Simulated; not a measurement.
# Sr2Ti2O6, PBE +U: a self-consistent calculation at fixed positions

Program: an electronic-structure code (development build), plane waves with its own PAW datasets. The cell matches entry 9006864 of the Crystallography Open Database, at 0.993 times its volume per atom.

## Input

Lengths are in Å, energies in eV and positions fractional. Keys for the starting density, mixing and convergence are left out.

```yaml
crystal:
  lattice:
    - [3.89616776, 3.89616776, 0.0]
    - [3.89616776, -3.89616776, 0.0]
    - [0.0, 0.0, 3.89616776]
  atoms:
    - { symbol: Sr, position: [0.0, 0.5, 0.5] }
    - { symbol: Sr, position: [0.5, 0.0, 0.5] }
    - { symbol: Ti, position: [0.0, 0.0, 0.0] }
    - { symbol: Ti, position: [0.5, 0.5, 0.0] }
    - { symbol: O, position: [0.25, 0.25, 0.0] }
    - { symbol: O, position: [0.75, 0.75, 0.0] }
    - { symbol: O, position: [0.25, 0.75, 0.0] }
    - { symbol: O, position: [0.75, 0.25, 0.0] }
    - { symbol: O, position: [0.0, 0.0, 0.5] }
    - { symbol: O, position: [0.5, 0.5, 0.5] }
kpoints:
  mp_grid: { grid: [3, 3, 5], shift: [0.0, 0.0, 0.0] }
magnetization:
  spin_polarized: false
scf:
  occupations: { method: tetrahedron }
hamiltonian:
  pseudopotentials: { kind: paw }
  xc: pbe
  hubbard:
    projectors: all-electron-ortho-atomic
    sites:
      - { species: Ti, l: d, u_eff: 1.8 }
      - { species: O, l: p, u_eff: 1.34 }
basis:
  ecutwfc: 420
```

## Result

- Free energy: -15502.7285 eV per cell, -1550.2729 eV per atom (its zero depends on the PAW datasets)
- Valence electrons: 80
- k-points at the start of the run: 9
- Spin: not polarised

Electrons near each atom are the smooth valence density's integral over a sphere (radii in Å: Sr 1.40, Ti 1.40, O 0.95). The spheres may overlap, only waves up to 11 Å⁻¹ are summed, and the values aren't ionic charges.

| Atom | Electrons |
|---|---|
| Sr 1 | 8.06 |
| Sr 2 | 8.06 |
| Ti 3 | 12.04 |
| Ti 4 | 12.04 |
| O 5 | 5.77 |
| O 6 | 5.77 |
| O 7 | 5.77 |
| O 8 | 5.77 |
| O 9 | 5.77 |
| O 10 | 5.77 |

Eigenvalues of the Hubbard occupation matrices (for one spin):

- Ti 3 3d: 0.18 0.18 0.18 0.30 0.30
- Ti 4 3d: 0.18 0.18 0.18 0.30 0.30
- O 5 2p: 0.82 0.88 0.88
- O 6 2p: 0.82 0.88 0.88
- O 7 2p: 0.82 0.88 0.88
- O 8 2p: 0.82 0.88 0.88
- O 9 2p: 0.82 0.88 0.88
- O 10 2p: 0.82 0.88 0.88

Long-wave Fourier components of the smooth valence density, as its integral over the cell times exp(-iG·r), in electrons:

| h k l | d, Å | Re | Im |
|---|---|---|---|
| 0 0 1 | 3.896 | 15.2 | 0.00 |
| 1 1 0 | 3.896 | 15.2 | 0.00 |
| 1 -1 0 | 3.896 | 15.2 | 0.00 |
| 0 2 0 | 2.755 | 13.0 | 0.00 |
| 1 1 1 | 2.755 | 13.0 | 0.00 |
| 1 1 -1 | 2.755 | 13.0 | 0.00 |
| 1 -1 1 | 2.755 | 13.0 | 0.00 |
| 1 -1 -1 | 2.755 | 13.0 | 0.00 |
| 2 0 0 | 2.755 | 13.0 | 0.00 |
| 0 2 1 | 2.249 | -16.4 | 0.00 |
| 0 2 -1 | 2.249 | -16.4 | 0.00 |
| 2 0 1 | 2.249 | -16.4 | 0.00 |
| 2 0 -1 | 2.249 | -16.4 | 0.00 |
| 0 0 2 | 1.948 | 31.1 | 0.00 |

This state isn't known to be the ground state.
